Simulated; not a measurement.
# O6Ba2Ti2, PBEsol: a self-consistent calculation at fixed positions

Program: an electronic-structure code (development build), plane waves with its own PAW datasets. The cell is a known structure type with other elements put in, at an estimated volume. It was generated, and needn't be a real material.

## Input

Lengths are in Å, energies in eV and positions fractional. Keys for the starting density, mixing and convergence are left out.

```yaml
crystal:
  lattice:
    - [5.73382842, 0.0, 0.0]
    - [-2.86691421, 4.96564565, 0.0]
    - [0.0, 0.0, 4.84413935]
  atoms:
    - { symbol: O, position: [0.1495, 0.299, 0.25] }
    - { symbol: O, position: [0.8505, 0.1495, 0.75] }
    - { symbol: O, position: [0.701, 0.8505, 0.25] }
    - { symbol: O, position: [0.8505, 0.701, 0.75] }
    - { symbol: O, position: [0.1495, 0.8505, 0.25] }
    - { symbol: O, position: [0.299, 0.1495, 0.75] }
    - { symbol: Ba, position: [0.3333, 0.6667, 0.75] }
    - { symbol: Ba, position: [0.6666, 0.3333, 0.25] }
    - { symbol: Ti, position: [0.0, 0.0, 0.0] }
    - { symbol: Ti, position: [0.0, 0.0, 0.5] }
kpoints:
  mp_grid: { grid: [4, 4, 4], shift: [0.0, 0.0, 0.0] }
magnetization:
  spin_polarized: false
scf:
  occupations: { method: fermi_dirac }
  lower_state_search: "off"
hamiltonian:
  pseudopotentials: { kind: paw }
  xc: pbesol
basis:
  ecutwfc: 420
```

## Result

- Free energy: -20052.8485 eV per cell, -2005.2849 eV per atom (its zero depends on the PAW datasets)
- Energy extrapolated to zero smearing: -20052.8484 eV per cell
- Valence electrons: 80
- k-points at the start of the run: 21
- Spin: not polarised

Electrons near each atom are the smooth valence density's integral over a sphere (radii in Å: O 0.95, Ba 1.40, Ti 1.40). The spheres may overlap, only waves up to 11 Å⁻¹ are summed, and the values aren't ionic charges.

| Atom | Electrons |
|---|---|
| O 1 | 5.72 |
| O 2 | 5.73 |
| O 3 | 5.73 |
| O 4 | 5.72 |
| O 5 | 5.73 |
| O 6 | 5.73 |
| Ba 7 | 7.35 |
| Ba 8 | 7.35 |
| Ti 9 | 12.77 |
| Ti 10 | 12.77 |

Long-wave Fourier components of the smooth valence density, as its integral over the cell times exp(-iG·r), in electrons:

| h k l | d, Å | Re | Im |
|---|---|---|---|
| 0 1 0 | 4.966 | 22.4 | 0.00 |
| 1 0 0 | 4.966 | 22.4 | 0.00 |
| 1 -1 0 | 4.966 | 22.4 | 0.00 |
| 0 1 1 | 3.467 | -1.02 | 0.00 |
| 0 1 -1 | 3.467 | 1.02 | 0.00 |
| 1 0 1 | 3.467 | 1.02 | 0.00 |
| 1 0 -1 | 3.467 | -1.02 | 0.00 |
| 1 -1 1 | 3.467 | -1.02 | 0.00 |
| 1 -1 -1 | 3.467 | 1.02 | 0.00 |
| 1 1 0 | 2.867 | 12.4 | 0.00 |
| 1 -2 0 | 2.867 | 12.4 | 0.00 |
| 2 -1 0 | 2.867 | 12.4 | 0.00 |
| 0 2 0 | 2.483 | -1.03 | 0.00 |
| 2 0 0 | 2.483 | -1.03 | 0.00 |

This state isn't known to be the ground state.
